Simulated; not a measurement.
# Tl2SrAl2, r2SCAN with spin-orbit coupling: a self-consistent calculation at fixed positions

Program: an electronic-structure code (development build), plane waves with its own PAW datasets. The cell is a known structure type with other elements put in, at an estimated volume. It was generated, and needn't be a real material.

## Input

Lengths are in Å, energies in eV and positions fractional. Keys for the starting density, mixing and convergence are left out.

```yaml
crystal:
  lattice:
    - [0.0, 4.382292, 0.0]
    - [4.382292, 0.0, 0.0]
    - [2.191146, 2.191146, -5.497517]
  atoms:
    - { symbol: Tl, position: [0.378, 0.378, 0.244] }
    - { symbol: Tl, position: [0.622, 0.622, 0.756] }
    - { symbol: Sr, position: [0.0, 0.0, 0.0] }
    - { symbol: Al, position: [0.75, 0.25, 0.5] }
    - { symbol: Al, position: [0.25, 0.75, 0.5] }
kpoints:
  mp_grid: { grid: [5, 5, 4], shift: [0.0, 0.0, 0.5] }
magnetization:
  noncollinear: true
  spin_orbit: true
scf:
  occupations: { method: fermi_dirac }
hamiltonian:
  pseudopotentials: { kind: paw_fr }
  xc: r2scan
basis:
  ecutwfc: 500
```

## Result

- Free energy: -27482.6253 eV per cell, -5496.5251 eV per atom (its zero depends on the PAW datasets)
- Energy extrapolated to zero smearing: -27482.6018 eV per cell
- Valence electrons: 42
- k-points at the start of the run: 30
- Spin: spinor wavefunctions, with every site's spin moment under 0.01 μB

Electrons near each atom are the smooth valence density's integral over a sphere (radii in Å: Tl 1.40, Sr 1.40, Al 1.40). The spheres may overlap, only waves up to 11 Å⁻¹ are summed, and the values aren't ionic charges.

| Atom | Electrons |
|---|---|
| Tl 1 | 11.79 |
| Tl 2 | 11.79 |
| Sr 3 | 8.09 |
| Al 4 | 2.28 |
| Al 5 | 2.28 |

Long-wave Fourier components of the smooth valence density, as its integral over the cell times exp(-iG·r), in electrons:

| h k l | d, Å | Re | Im |
|---|---|---|---|
| 0 0 1 | 5.497 | 4.63 | 0.00 |
| 0 1 0 | 4.071 | -6.86 | 0.00 |
| 0 1 1 | 4.071 | -6.86 | 0.00 |
| 1 0 0 | 4.071 | -6.86 | 0.00 |
| 1 0 1 | 4.071 | -6.86 | 0.00 |
| 1 1 1 | 3.099 | 17.9 | 0.00 |
| 1 -1 0 | 3.099 | 17.9 | 0.00 |
| 0 1 2 | 2.811 | 12.9 | 0.00 |
| 0 1 -1 | 2.811 | 12.9 | 0.00 |
| 1 0 2 | 2.811 | 12.9 | 0.00 |
| 1 0 -1 | 2.811 | 12.9 | 0.00 |
| 0 0 2 | 2.749 | -7.85 | 0.00 |
| 1 1 0 | 2.700 | 4.99 | 0.00 |
| 1 1 2 | 2.700 | 4.99 | 0.00 |

This state isn't known to be the ground state.
